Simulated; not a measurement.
# Co4N2, PBE: a self-consistent calculation at fixed positions

Program: an electronic-structure code (development build), plane waves with its own PAW datasets. The cell is strained, with displaced atoms. It was generated, and needn't be a real material.

## Input

Lengths are in Å, energies in eV and positions fractional. Keys for the starting density, mixing and convergence are left out.

```yaml
crystal:
  lattice:
    - [2.843069, -0.013367, -0.025824]
    - [-0.021575, 4.609934, 0.131825]
    - [-0.039316, 0.124346, 4.167791]
  atoms:
    - { symbol: Co, position: [0.997673, 0.330939, 0.27293] }
    - { symbol: Co, position: [0.481455, 0.163495, 0.779954] }
    - { symbol: Co, position: [0.979101, 0.668561, 0.737688] }
    - { symbol: Co, position: [0.50657, 0.828763, 0.23996] }
    - { symbol: "N", position: [0.986348, 0.015033, 0.987734] }
    - { symbol: "N", position: [0.493178, 0.504842, 0.483846] }
kpoints:
  mp_grid: { grid: [6, 4, 4], shift: [0.0, 0.5, 0.5] }
magnetization:
  spin_polarized: false
scf:
  occupations: { method: fermi_dirac }
  lower_state_search: "off"
hamiltonian:
  pseudopotentials: { kind: paw }
  xc: pbe
basis:
  ecutwfc: 420
```

## Result

- Free energy: -21271.8549 eV per cell, -3545.3091 eV per atom (its zero depends on the PAW datasets)
- Energy extrapolated to zero smearing: -21271.7612 eV per cell
- Valence electrons: 78
- k-points at the start of the run: 48
- Spin: not polarised

Electrons near each atom are the smooth valence density's integral over a sphere (radii in Å: Co 1.39, N 1.02). The spheres may overlap, only waves up to 11 Å⁻¹ are summed, and the values aren't ionic charges.

| Atom | Electrons |
|---|---|
| Co 1 | 17.60 |
| Co 2 | 17.96 |
| Co 3 | 17.35 |
| Co 4 | 17.75 |
| N 5 | 5.23 |
| N 6 | 5.22 |

Long-wave Fourier components of the smooth valence density, as its integral over the cell times exp(-iG·r), in electrons:

| h k l | d, Å | Re | Im |
|---|---|---|---|
| 0 1 0 | 4.604 | 0.21 | 0.09 |
| 0 0 1 | 4.162 | 0.42 | -0.22 |
| 0 1 1 | 3.181 | 9.60 | -0.05 |
| 0 1 -1 | 3.002 | 9.53 | -1.97 |
| 1 0 0 | 2.843 | -0.03 | 1.01 |
| 1 -1 0 | 2.428 | -13.8 | -0.13 |
| 1 1 0 | 2.409 | -19.0 | -1.66 |
| 1 0 -1 | 2.367 | -0.35 | -0.69 |
| 1 0 1 | 2.328 | 0.39 | 0.65 |
| 0 2 0 | 2.302 | -17.0 | -1.20 |
| 1 -1 -1 | 2.141 | -36.3 | -2.95 |
| 1 1 1 | 2.099 | -33.3 | -0.73 |
| 0 0 2 | 2.081 | -33.9 | 4.51 |
| 1 1 -1 | 2.072 | 32.3 | 3.77 |

This state isn't known to be the ground state.
